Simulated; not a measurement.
# FeAg2S4, PBE: a self-consistent calculation at fixed positions

Program: an electronic-structure code (development build), plane waves with its own PAW datasets. The cell is a known structure type with other elements put in, then strained and with its atoms displaced. It was generated, and needn't be a real material.

## Input

Lengths are in Å, energies in eV and positions fractional. Keys for the starting density, mixing and convergence are left out.

```yaml
crystal:
  lattice:
    - [-0.009254, 3.456803, 0.005522]
    - [5.903081, -0.016028, 0.061646]
    - [-3.007688, 1.726789, -6.118813]
  atoms:
    - { symbol: Fe, position: [0.00822, 0.009569, 0.02545] }
    - { symbol: Ag, position: [0.183287, 0.784379, 0.529839] }
    - { symbol: Ag, position: [0.748513, 0.229558, 0.524369] }
    - { symbol: S, position: [0.461347, 0.936193, 0.24887] }
    - { symbol: S, position: [0.513887, 0.075732, 0.77331] }
    - { symbol: S, position: [0.861987, 0.460583, 0.268775] }
    - { symbol: S, position: [0.140449, 0.546703, 0.742973] }
kpoints:
  mp_grid: { grid: [5, 4, 3], shift: [0.0, 0.5, 0.0] }
magnetization:
  spin_polarized: true
  magnetic_field: 2.99
scf:
  occupations: { method: fermi_dirac, width: 0.018 }
hamiltonian:
  pseudopotentials: { kind: paw }
  xc: pbe
basis:
  ecutwfc: 420
```

## Result

- Free energy: -23267.6841 eV per cell, -3323.9549 eV per atom (its zero depends on the PAW datasets)
- Energy extrapolated to zero smearing: -23267.6810 eV per cell
- Valence electrons: 78
- k-points at the start of the run: 30
- Spin: collinear
- Total spin moment of the cell: about 2.9 μB

Electrons near each atom are the smooth valence density's integral over a sphere (radii in Å: Fe 1.40, Ag 1.40, S 1.32). The spheres may overlap, only waves up to 11 Å⁻¹ are summed, and the values aren't ionic charges. The spin moments are the program's own, from other spheres that don't overlap.

| Atom | Electrons | Spin moment, μB |
|---|---|---|
| Fe 1 | 15.38 | 2.85 |
| Ag 2 | 18.29 | -0.04 |
| Ag 3 | 18.33 | -0.04 |
| S 4 | 5.37 | 0.04 |
| S 5 | 5.47 | 0.02 |
| S 6 | 5.19 | -0.01 |
| S 7 | 5.28 | -0.03 |

Long-wave Fourier components of the smooth valence density, as its integral over the cell times exp(-iG·r), in electrons:

| h k l | d, Å | Re | Im |
|---|---|---|---|
| 0 0 1 | 6.090 | -19.1 | 3.40 |
| 0 1 -1 | 5.351 | 8.89 | 0.70 |
| 0 1 0 | 5.272 | 19.0 | -1.19 |
| 0 1 -2 | 3.375 | 14.8 | 3.87 |
| 1 0 0 | 3.328 | 15.1 | 0.04 |
| 1 0 1 | 3.323 | 9.52 | -2.92 |
| 0 1 1 | 3.316 | 8.44 | -1.77 |
| 0 0 2 | 3.045 | 24.4 | -11.0 |
| 1 -1 1 | 2.990 | 33.0 | 0.43 |
| 1 1 0 | 2.976 | 29.5 | 2.88 |
| 0 2 -1 | 2.951 | 28.1 | 2.41 |
| 1 -1 2 | 2.691 | -3.59 | -1.79 |
| 1 1 -1 | 2.687 | -5.21 | -6.95 |
| 1 -1 0 | 2.677 | -17.4 | -5.87 |

This state isn't known to be the ground state.
